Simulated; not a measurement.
# S12Mg12, r2SCAN: a self-consistent calculation at fixed positions

Program: an electronic-structure code (development build), plane waves with its own PAW datasets. The cell is a slab in vacuum. It was generated, and needn't be a real material.

## Input

Lengths are in Å, energies in eV and positions fractional. Keys for the starting density, mixing and convergence are left out.

```yaml
crystal:
  lattice:
    - [3.659234, 0.0, 0.0]
    - [-1.891049, -3.148414, 0.0]
    - [0.0, 0.0, 47.178755]
  atoms:
    - { symbol: S, position: [0.650787, 0.45652, 0.006948] }
    - { symbol: S, position: [0.805123, 0.104507, 0.084364] }
    - { symbol: S, position: [0.220878, 0.751296, 0.146977] }
    - { symbol: S, position: [0.452243, 0.46803, 0.203709] }
    - { symbol: S, position: [0.78371, 0.081402, 0.261756] }
    - { symbol: S, position: [0.195605, 0.819041, 0.321703] }
    - { symbol: S, position: [0.562079, 0.528298, 0.396451] }
    - { symbol: S, position: [0.872356, 0.170875, 0.455426] }
    - { symbol: S, position: [0.179008, 0.954566, 0.517372] }
    - { symbol: S, position: [0.332704, 0.366969, 0.578088] }
    - { symbol: S, position: [0.772835, 0.163914, 0.642355] }
    - { symbol: S, position: [0.060849, 0.816932, 0.704777] }
    - { symbol: Mg, position: [0.224667, 0.683191, 0.046456] }
    - { symbol: Mg, position: [0.536345, 0.361789, 0.107486] }
    - { symbol: Mg, position: [0.85067, 0.115104, 0.173939] }
    - { symbol: Mg, position: [0.143186, 0.752245, 0.234038] }
    - { symbol: Mg, position: [0.529189, 0.37558, 0.289029] }
    - { symbol: Mg, position: [0.819691, 0.159192, 0.366618] }
    - { symbol: Mg, position: [0.142589, 0.731028, 0.423821] }
    - { symbol: Mg, position: [0.518165, 0.500886, 0.491015] }
    - { symbol: Mg, position: [0.789632, 0.108797, 0.557034] }
    - { symbol: Mg, position: [0.123349, 0.766587, 0.615187] }
    - { symbol: Mg, position: [0.394962, 0.422923, 0.676206] }
    - { symbol: Mg, position: [0.693931, 0.131449, 0.734776] }
kpoints:
  mp_grid: { grid: [6, 6, 1], shift: [0.5, 0.5, 0.0] }
magnetization:
  spin_polarized: false
scf:
  occupations: { method: fermi_dirac }
  lower_state_search: "off"
hamiltonian:
  pseudopotentials: { kind: paw }
  xc: r2scan
basis:
  ecutwfc: 500
```

## Result

- Free energy: -34014.8025 eV per cell, -1417.2834 eV per atom (its zero depends on the PAW datasets)
- Energy extrapolated to zero smearing: -34014.7262 eV per cell
- Valence electrons: 192
- k-points at the start of the run: 18
- Spin: not polarised

Electrons near each atom are the smooth valence density's integral over a sphere (radii in Å: S 1.32, Mg 1.40). The spheres may overlap, only waves up to 11 Å⁻¹ are summed, and the values aren't ionic charges.

| Atom | Electrons |
|---|---|
| S 1 | 4.98 |
| S 2 | 5.65 |
| S 3 | 5.51 |
| S 4 | 5.60 |
| S 5 | 5.67 |
| S 6 | 5.36 |
| S 7 | 5.61 |
| S 8 | 5.51 |
| S 9 | 5.58 |
| S 10 | 5.69 |
| S 11 | 5.58 |
| S 12 | 5.59 |
| Mg 13 | 8.78 |
| Mg 14 | 9.38 |
| Mg 15 | 9.29 |
| Mg 16 | 9.22 |
| Mg 17 | 9.31 |
| Mg 18 | 8.84 |
| Mg 19 | 9.30 |
| Mg 20 | 9.24 |
| Mg 21 | 9.50 |
| Mg 22 | 9.11 |
| Mg 23 | 9.10 |
| Mg 24 | 8.85 |

Long-wave Fourier components of the smooth valence density, as its integral over the cell times exp(-iG·r), in electrons:

| h k l | d, Å | Re | Im |
|---|---|---|---|
| 0 0 1 | 47.179 | -40.9 | -37.8 |
| 0 0 2 | 23.589 | -4.07 | -43.0 |
| 0 0 3 | 15.726 | 10.6 | -11.2 |
| 0 0 4 | 11.795 | 3.12 | 5.23 |
| 0 0 5 | 9.436 | -5.20 | -9.33 |
| 0 0 6 | 7.863 | -8.35 | -12.7 |
| 0 0 7 | 6.740 | 9.07 | 0.13 |
| 0 0 8 | 5.897 | 2.45 | -1.37 |
| 0 0 9 | 5.242 | -10.2 | 0.10 |
| 0 0 10 | 4.718 | 4.57 | 0.56 |
| 0 0 11 | 4.289 | 6.06 | -8.32 |
| 0 0 12 | 3.932 | 4.18 | 0.65 |
| 0 0 13 | 3.629 | -8.57 | -4.35 |
| 0 0 14 | 3.370 | -1.37 | -4.65 |

This state isn't known to be the ground state.
